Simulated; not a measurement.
# NaFeIn2, r2SCAN: a self-consistent calculation at fixed positions

Program: an electronic-structure code (development build), plane waves with its own PAW datasets. The cell is a known structure type with other elements put in, at an estimated volume. It was generated, and needn't be a real material.

## Input

Lengths are in Å, energies in eV and positions fractional. Keys for the starting density, mixing and convergence are left out.

```yaml
crystal:
  lattice:
    - [0.966483, -3.446434, 0.0]
    - [0.0, 1.858727, -3.05894]
    - [5.661708, 3.446434, 0.0]
  atoms:
    - { symbol: Na, position: [0.0, 0.0, 0.0] }
    - { symbol: Fe, position: [0.5, 0.5, 0.5] }
    - { symbol: In, position: [0.222, 0.778, 0.666] }
    - { symbol: In, position: [0.778, 0.222, 0.334] }
kpoints:
  mp_grid: { grid: [6, 6, 3], shift: [0.0, 0.0, 0.0] }
magnetization:
  spin_polarized: false
scf:
  occupations: { method: fermi_dirac }
  lower_state_search: "off"
hamiltonian:
  pseudopotentials: { kind: paw }
  xc: r2scan
basis:
  ecutwfc: 500
```

## Result

- Free energy: -17193.8640 eV per cell, -4298.4660 eV per atom (its zero depends on the PAW datasets)
- Energy extrapolated to zero smearing: -17193.8441 eV per cell
- Valence electrons: 51
- k-points at the start of the run: 34
- Spin: not polarised

Electrons near each atom are the smooth valence density's integral over a sphere (radii in Å: Na 1.40, Fe 1.40, In 1.40). The spheres may overlap, only waves up to 11 Å⁻¹ are summed, and the values aren't ionic charges.

| Atom | Electrons |
|---|---|
| Na 1 | 8.40 |
| Fe 2 | 16.73 |
| In 3 | 12.02 |
| In 4 | 12.02 |

Long-wave Fourier components of the smooth valence density, as its integral over the cell times exp(-iG·r), in electrons:

| h k l | d, Å | Re | Im |
|---|---|---|---|
| 0 0 1 | 6.298 | -18.0 | 0.00 |
| 0 0 2 | 3.149 | 10.7 | 0.00 |
| 0 1 0 | 3.059 | -2.36 | 0.00 |
| 1 0 0 | 3.059 | -2.36 | 0.00 |
| 1 -1 -1 | 3.059 | -2.36 | 0.00 |
| 0 1 1 | 2.945 | 4.11 | 0.00 |
| 1 0 -1 | 2.945 | 4.11 | 0.00 |
| 1 -1 0 | 2.945 | 4.11 | 0.00 |
| 1 -1 -2 | 2.592 | 26.7 | 0.00 |
| 0 1 -1 | 2.592 | 26.7 | 0.00 |
| 1 0 1 | 2.592 | 26.7 | 0.00 |
| 1 -1 1 | 2.397 | 5.35 | 0.00 |
| 0 1 2 | 2.397 | 5.35 | 0.00 |
| 1 0 -2 | 2.397 | 5.35 | 0.00 |

This state isn't known to be the ground state.
